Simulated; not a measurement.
# B3N6NaSr4, PBE: a self-consistent calculation at fixed positions

Program: an electronic-structure code (development build), plane waves with its own PAW datasets. The cell matches entry 8103450 of the Crystallography Open Database, at 1.018 times its volume per atom.

## Input

Lengths are in Å, energies in eV and positions fractional. Keys for the starting density, mixing and convergence are left out.

```yaml
crystal:
  lattice:
    - [-3.80707, 3.80707, 3.80707]
    - [3.80707, -3.80707, 3.80707]
    - [3.80707, 3.80707, -3.80707]
  atoms:
    - { symbol: B, position: [0.0, 0.5, 0.5] }
    - { symbol: B, position: [0.5, 0.0, 0.5] }
    - { symbol: B, position: [0.5, 0.5, 0.0] }
    - { symbol: "N", position: [0.0, 0.325, 0.325] }
    - { symbol: "N", position: [0.325, 0.0, 0.325] }
    - { symbol: "N", position: [0.0, 0.675, 0.675] }
    - { symbol: "N", position: [0.675, 0.0, 0.675] }
    - { symbol: "N", position: [0.325, 0.325, 0.0] }
    - { symbol: "N", position: [0.675, 0.675, 0.0] }
    - { symbol: Na, position: [0.0, 0.0, 0.0] }
    - { symbol: Sr, position: [0.5, 0.5, 0.5] }
    - { symbol: Sr, position: [0.5, 0.0, 0.0] }
    - { symbol: Sr, position: [0.0, 0.0, 0.5] }
    - { symbol: Sr, position: [0.0, 0.5, 0.0] }
kpoints:
  mp_grid: { grid: [4, 4, 4], shift: [0.0, 0.0, 0.0] }
magnetization:
  spin_polarized: false
scf:
  occupations: { method: fermi_dirac, width: 0.0101 }
  lower_state_search: "off"
hamiltonian:
  pseudopotentials: { kind: paw }
  xc: pbe
basis:
  ecutwfc: 420
```

## Result

- Free energy: -18449.7606 eV per cell, -1317.8400 eV per atom (its zero depends on the PAW datasets)
- Energy extrapolated to zero smearing: -18449.7606 eV per cell
- Valence electrons: 88
- k-points at the start of the run: 8
- Spin: not polarised

Electrons near each atom are the smooth valence density's integral over a sphere (radii in Å: B 1.15, N 1.02, Na 1.40, Sr 1.40). The spheres may overlap, only waves up to 11 Å⁻¹ are summed, and the values aren't ionic charges.

| Atom | Electrons |
|---|---|
| B 1 | 4.49 |
| B 2 | 4.49 |
| B 3 | 4.49 |
| N 4 | 5.08 |
| N 5 | 5.08 |
| N 6 | 5.08 |
| N 7 | 5.08 |
| N 8 | 5.08 |
| N 9 | 5.08 |
| Na 10 | 8.48 |
| Sr 11 | 8.05 |
| Sr 12 | 8.05 |
| Sr 13 | 8.05 |
| Sr 14 | 8.05 |

Long-wave Fourier components of the smooth valence density, as its integral over the cell times exp(-iG·r), in electrons:

| h k l | d, Å | Re | Im |
|---|---|---|---|
| 0 0 1 | 5.384 | 6.66 | 0.00 |
| 0 1 0 | 5.384 | 6.66 | 0.00 |
| 0 1 -1 | 5.384 | 6.66 | 0.00 |
| 1 0 0 | 5.384 | 6.66 | 0.00 |
| 1 0 -1 | 5.384 | 6.66 | 0.00 |
| 1 -1 0 | 5.384 | 6.66 | 0.00 |
| 1 1 -1 | 3.807 | 0.54 | 0.00 |
| 1 -1 1 | 3.807 | 0.54 | 0.00 |
| 1 -1 -1 | 3.807 | 0.54 | 0.00 |
| 0 1 1 | 3.108 | -5.61 | 0.00 |
| 0 1 -2 | 3.108 | -5.61 | 0.00 |
| 0 2 -1 | 3.108 | -5.61 | 0.00 |
| 1 0 1 | 3.108 | -5.61 | 0.00 |
| 1 0 -2 | 3.108 | -5.61 | 0.00 |

This state isn't known to be the ground state.
